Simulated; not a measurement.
# Co10Gd2, r2SCAN: a self-consistent calculation at fixed positions

Program: an electronic-structure code (development build), plane waves with its own PAW datasets. The cell is a slab in vacuum. It was generated, and needn't be a real material.

## Input

Lengths are in Å, energies in eV and positions fractional. Keys for the starting density, mixing and convergence are left out.

```yaml
crystal:
  lattice:
    - [5.037251, 0.0, 0.0]
    - [-2.502693, 6.00296, 0.0]
    - [0.0, 0.0, 22.15193286]
  atoms:
    - { symbol: Co, position: [0.35928, 0.703164, 0.45845961] }
    - { symbol: Co, position: [0.108776, 0.224159, 0.59116806] }
    - { symbol: Co, position: [0.480271, 0.441817, 0.38763805] }
    - { symbol: Co, position: [0.238138, 0.944406, 0.52070699] }
    - { symbol: Co, position: [0.953919, 0.426946, 0.3837137] }
    - { symbol: Co, position: [0.730027, 0.962111, 0.52073766] }
    - { symbol: Co, position: [0.124359, 0.286356, 0.47842467] }
    - { symbol: Co, position: [0.905697, 0.827052, 0.61628631] }
    - { symbol: Co, position: [0.555222, 0.101543, 0.43391054] }
    - { symbol: Co, position: [0.316866, 0.650108, 0.56618145] }
    - { symbol: Gd, position: [0.956652, 0.921586, 0.38497918] }
    - { symbol: Gd, position: [0.714429, 0.444091, 0.52200464] }
kpoints:
  mp_grid: { grid: [4, 3, 1], shift: [0.0, 0.5, 0.0] }
magnetization:
  spin_polarized: false
scf:
  occupations: { method: cold, width: 0.0343 }
hamiltonian:
  pseudopotentials: { kind: paw }
  xc: r2scan
efield:
  axis: 3
  dipole_correction: true
  amplitude: 0.016
basis:
  ecutwfc: 500
```

## Result

- Free energy: -69975.3373 eV per cell, -5831.2781 eV per atom (its zero depends on the PAW datasets)
- Energy extrapolated to zero smearing: -69975.3394 eV per cell
- Valence electrons: 206
- k-points at the start of the run: 7
- Spin: not polarised

Electrons near each atom are the smooth valence density's integral over a sphere (radii in Å: Co 1.39, Gd 1.40). The spheres may overlap, only waves up to 11 Å⁻¹ are summed, and the values aren't ionic charges.

| Atom | Electrons |
|---|---|
| Co 1 | 16.73 |
| Co 2 | 16.34 |
| Co 3 | 16.42 |
| Co 4 | 16.74 |
| Co 5 | 16.37 |
| Co 6 | 16.75 |
| Co 7 | 16.63 |
| Co 8 | 16.15 |
| Co 9 | 16.65 |
| Co 10 | 16.46 |
| Gd 11 | 15.78 |
| Gd 12 | 15.82 |

Long-wave Fourier components of the smooth valence density, as its integral over the cell times exp(-iG·r), in electrons:

| h k l | d, Å | Re | Im |
|---|---|---|---|
| 0 0 1 | 22.152 | -181 | -13.3 |
| 0 0 2 | 11.076 | 117 | 17.8 |
| 0 0 3 | 7.384 | -42.6 | -10.2 |
| 0 1 0 | 6.003 | 5.37 | -0.18 |
| 0 1 1 | 5.794 | -18.6 | 11.6 |
| 0 1 -1 | 5.794 | 5.16 | -10.5 |
| 0 0 4 | 5.538 | -11.7 | -4.83 |
| 0 1 2 | 5.278 | 28.3 | -16.7 |
| 0 1 -2 | 5.278 | -8.57 | 14.4 |
| 0 1 3 | 4.658 | -30.4 | 12.0 |
| 0 1 -3 | 4.658 | 4.46 | -9.70 |
| 1 0 0 | 4.649 | 13.7 | -12.0 |
| 1 -1 0 | 4.641 | 11.0 | 19.1 |
| 1 0 1 | 4.550 | -2.37 | 22.4 |

This state isn't known to be the ground state.
